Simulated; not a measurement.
# Al2As2Sr3, PBE: a self-consistent calculation at fixed positions

Program: an electronic-structure code (development build), plane waves with its own PAW datasets. The cell is a known structure type with other elements put in, at an estimated volume. It was generated, and needn't be a real material.

## Input

Lengths are in Å, energies in eV and positions fractional. Keys for the starting density, mixing and convergence are left out.

```yaml
crystal:
  lattice:
    - [0.0, 0.0, 4.86213]
    - [4.391062, 0.0, 0.0]
    - [2.195531, 9.733602, -2.431065]
  atoms:
    - { symbol: Al, position: [0.3584, 0.6416, 0.7168] }
    - { symbol: Al, position: [0.6416, 0.3584, 0.2832] }
    - { symbol: As, position: [0.4351, 0.0649, 0.8702] }
    - { symbol: As, position: [0.5649, 0.9351, 0.1298] }
    - { symbol: Sr, position: [0.0, 0.5, 0.0] }
    - { symbol: Sr, position: [0.1832, 0.8168, 0.3664] }
    - { symbol: Sr, position: [0.8168, 0.1832, 0.6336] }
kpoints:
  mp_grid: { grid: [4, 4, 2], shift: [0.5, 0.5, 0.5] }
magnetization:
  spin_polarized: false
scf:
  occupations: { method: fermi_dirac }
  lower_state_search: "off"
hamiltonian:
  pseudopotentials: { kind: paw }
  xc: pbe
basis:
  ecutwfc: 420
```

## Result

- Free energy: -21423.5319 eV per cell, -3060.5046 eV per atom (its zero depends on the PAW datasets)
- Energy extrapolated to zero smearing: -21423.4646 eV per cell
- Valence electrons: 66
- k-points at the start of the run: 16
- Spin: not polarised

Electrons near each atom are the smooth valence density's integral over a sphere (radii in Å: Al 1.40, As 1.40, Sr 1.40). The spheres may overlap, only waves up to 11 Å⁻¹ are summed, and the values aren't ionic charges.

| Atom | Electrons |
|---|---|
| Al 1 | 1.94 |
| Al 2 | 1.94 |
| As 3 | 14.08 |
| As 4 | 14.08 |
| Sr 5 | 7.98 |
| Sr 6 | 8.03 |
| Sr 7 | 8.03 |

Long-wave Fourier components of the smooth valence density, as its integral over the cell times exp(-iG·r), in electrons:

| h k l | d, Å | Re | Im |
|---|---|---|---|
| 0 0 1 | 9.734 | 15.5 | 0.00 |
| 0 0 2 | 4.867 | 0.77 | 0.00 |
| 1 0 0 | 4.717 | -12.5 | 0.00 |
| 1 0 -1 | 4.717 | -12.5 | 0.00 |
| 0 1 0 | 4.283 | 19.4 | 0.00 |
| 0 1 1 | 4.283 | 19.4 | 0.00 |
| 1 0 1 | 3.891 | -11.4 | 0.00 |
| 1 0 -2 | 3.891 | -11.4 | 0.00 |
| 0 1 2 | 3.637 | -6.77 | 0.00 |
| 0 1 -1 | 3.637 | -6.77 | 0.00 |
| 1 1 0 | 3.259 | -14.9 | 0.00 |
| 1 -1 -1 | 3.259 | -14.9 | 0.00 |
| 0 0 3 | 3.244 | -2.16 | 0.00 |
| 1 1 1 | 3.090 | -25.5 | 0.00 |

This state isn't known to be the ground state.
